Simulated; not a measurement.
# O8I4Bi4Ba4, a composed functional: a self-consistent calculation at fixed positions

Program: an electronic-structure code (development build), plane waves with its own PAW datasets. The cell is strained, with displaced atoms. It was generated, and needn't be a real material. It carries a charge of -1 e.

## Input

Lengths are in Å, energies in eV and positions fractional. Keys for the starting density, mixing and convergence are left out.

```yaml
crystal:
  lattice:
    - [6.118308, 0.095664, -0.149722]
    - [2.948276, -7.461348, -0.115947]
    - [0.288158, -0.068224, -11.758928]
  atoms:
    - { symbol: O, position: [0.244336, 0.008688, 0.999974] }
    - { symbol: O, position: [0.254687, 0.998721, 0.489471] }
    - { symbol: O, position: [0.738927, 0.005159, 0.24738] }
    - { symbol: O, position: [0.755363, 0.993708, 0.742162] }
    - { symbol: O, position: [0.74538, 0.999478, 0.002572] }
    - { symbol: O, position: [0.753757, 0.993126, 0.500049] }
    - { symbol: O, position: [0.24457, 0.988541, 0.24319] }
    - { symbol: O, position: [0.250561, 0.009254, 0.744949] }
    - { symbol: I, position: [0.757117, 0.508207, 0.379449] }
    - { symbol: I, position: [0.752538, 0.498563, 0.88386] }
    - { symbol: I, position: [0.256332, 0.48313, 0.120181] }
    - { symbol: I, position: [0.250319, 0.500829, 0.629314] }
    - { symbol: Bi, position: [0.066975, 0.867048, 0.377257] }
    - { symbol: Bi, position: [0.076474, 0.867235, 0.876637] }
    - { symbol: Bi, position: [0.944578, 0.133568, 0.123615] }
    - { symbol: Bi, position: [0.931429, 0.141943, 0.61926] }
    - { symbol: Ba, position: [0.391221, 0.208923, 0.369209] }
    - { symbol: Ba, position: [0.395123, 0.206042, 0.879077] }
    - { symbol: Ba, position: [0.607642, 0.790533, 0.125127] }
    - { symbol: Ba, position: [0.597541, 0.797541, 0.626637] }
kpoints:
  mp_grid: { grid: [3, 3, 2], shift: [0.0, 0.0, 0.5] }
magnetization:
  spin_polarized: false
scf:
  occupations: { method: fermi_dirac }
  lower_state_search: "off"
hamiltonian:
  pseudopotentials: { kind: paw }
  xc: { exchange: pbe, correlation: lda }
total_charge: -1
basis:
  ecutwfc: 420
```

## Result

- Free energy: -108939.2683 eV per cell, -5446.9634 eV per atom (its zero depends on the PAW datasets)
- Energy extrapolated to zero smearing: -108939.1626 eV per cell
- Valence electrons: 217
- k-points at the start of the run: 9
- Spin: not polarised

Electrons near each atom are the smooth valence density's integral over a sphere (radii in Å: O 0.95, I 1.40, Bi 1.40, Ba 1.40). The spheres may overlap, only waves up to 11 Å⁻¹ are summed, and the values aren't ionic charges.

| Atom | Electrons |
|---|---|
| O 1 | 5.66 |
| O 2 | 5.63 |
| O 3 | 5.62 |
| O 4 | 5.60 |
| O 5 | 5.61 |
| O 6 | 5.63 |
| O 7 | 5.65 |
| O 8 | 5.62 |
| I 9 | 15.20 |
| I 10 | 15.20 |
| I 11 | 15.21 |
| I 12 | 15.19 |
| Bi 13 | 12.69 |
| Bi 14 | 12.64 |
| Bi 15 | 12.68 |
| Bi 16 | 12.62 |
| Ba 17 | 7.41 |
| Ba 18 | 7.42 |
| Ba 19 | 7.42 |
| Ba 20 | 7.42 |

Long-wave Fourier components of the smooth valence density, as the integral over the cell of the density times exp(-iG·r), in electrons:

| h k l | d, Å | Re | Im |
|---|---|---|---|
| 0 0 1 | 11.748 | 1.01 | -0.71 |
| 0 1 0 | 7.506 | 28.2 | -1.33 |
| 0 1 1 | 6.361 | -1.22 | -3.28 |
| 0 1 -1 | 6.290 | -0.38 | -1.13 |
| 0 0 2 | 5.874 | 3.89 | -1.09 |
| 1 0 0 | 5.722 | 21.7 | -1.60 |
| 1 1 0 | 5.600 | 18.1 | -2.02 |
| 1 0 1 | 5.230 | -0.48 | -1.74 |
| 1 1 1 | 5.155 | -1.01 | 0.87 |
| 1 0 -1 | 5.062 | -1.42 | -1.27 |
| 1 1 -1 | 4.960 | 0.40 | -1.55 |
| 0 1 2 | 4.654 | -12.9 | -1.10 |
| 0 1 -2 | 4.598 | 10.1 | 0.04 |
| 1 0 2 | 4.186 | -18.6 | 3.32 |

This state isn't known to be the ground state.
